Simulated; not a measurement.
# I2Zn2O8H2, r2SCAN: a self-consistent calculation at fixed positions

Program: an electronic-structure code (development build), plane waves with its own PAW datasets. The cell matches entry 7019641 of the Crystallography Open Database, at 1.014 times its volume per atom.

## Input

Lengths are in Å, energies in eV and positions fractional. Keys for the starting density, mixing and convergence are left out.

```yaml
crystal:
  lattice:
    - [4.698885, 0.0, 0.0]
    - [2.349443, -5.646258, 0.0]
    - [0.00211, 0.0, -6.360832]
  atoms:
    - { symbol: I, position: [0.77094, 0.38992, 0.6449] }
    - { symbol: I, position: [0.16086, 0.61008, 0.1449] }
    - { symbol: Zn, position: [0.4641, 0.0024, 0.8962] }
    - { symbol: Zn, position: [0.4665, 0.9976, 0.3962] }
    - { symbol: O, position: [0.7014, 0.1132, 0.6455] }
    - { symbol: O, position: [0.8146, 0.8868, 0.1455] }
    - { symbol: O, position: [0.0416, 0.3128, 0.4301] }
    - { symbol: O, position: [0.3544, 0.6872, 0.9301] }
    - { symbol: O, position: [0.5753, 0.3174, 0.4285] }
    - { symbol: O, position: [0.8927, 0.6826, 0.9285] }
    - { symbol: O, position: [0.2081, 0.1758, 0.1468] }
    - { symbol: O, position: [0.3839, 0.8242, 0.6468] }
    - { symbol: H, position: [0.035, 0.33, 0.14] }
    - { symbol: H, position: [0.365, 0.67, 0.64] }
kpoints:
  mp_grid: { grid: [4, 3, 3], shift: [0.0, 0.0, 0.5] }
magnetization:
  spin_polarized: false
scf:
  occupations: { method: fermi_dirac, width: 0.0655 }
  lower_state_search: "off"
hamiltonian:
  pseudopotentials: { kind: paw }
  xc: r2scan
basis:
  ecutwfc: 500
```

## Result

- Free energy: -26263.7527 eV per cell, -1875.9823 eV per atom (its zero depends on the PAW datasets)
- Energy extrapolated to zero smearing: -26263.7386 eV per cell
- Valence electrons: 108
- k-points at the start of the run: 19
- Spin: not polarised

Electrons near each atom are the smooth valence density's integral over a sphere (radii in Å: I 1.40, Zn 1.40, O 0.95, H 0.66). The spheres may overlap, only waves up to 11 Å⁻¹ are summed, and the values aren't ionic charges.

| Atom | Electrons |
|---|---|
| I 1 | 16.14 |
| I 2 | 16.14 |
| Zn 3 | 11.30 |
| Zn 4 | 11.30 |
| O 5 | 5.76 |
| O 6 | 5.76 |
| O 7 | 5.80 |
| O 8 | 5.80 |
| O 9 | 5.80 |
| O 10 | 5.80 |
| O 11 | 5.85 |
| O 12 | 5.85 |
| H 13 | 1.05 |
| H 14 | 1.05 |

Long-wave Fourier components of the smooth valence density, as its integral over the cell times exp(-iG·r), in electrons:

| h k l | d, Å | Re | Im |
|---|---|---|---|
| 0 1 0 | 5.646 | 3.25 | 0.00 |
| 1 0 0 | 4.338 | -11.2 | -1.70 |
| 1 1 0 | 4.338 | -11.2 | -1.70 |
| 0 1 1 | 4.223 | 1.26 | 24.5 |
| 0 1 -1 | 4.223 | -1.26 | 24.5 |
| 1 0 1 | 3.585 | -7.70 | -25.7 |
| 1 1 1 | 3.585 | 7.70 | 25.7 |
| 1 0 -1 | 3.583 | 25.5 | -4.47 |
| 1 1 -1 | 3.583 | -25.5 | 4.47 |
| 0 0 2 | 3.180 | 5.98 | -7.88 |
| 1 2 0 | 2.938 | -34.1 | -1.63 |
| 1 -1 0 | 2.938 | -34.1 | -1.63 |
| 0 2 0 | 2.823 | 3.82 | 0.00 |
| 0 1 2 | 2.771 | 0.93 | 14.5 |

This state isn't known to be the ground state.
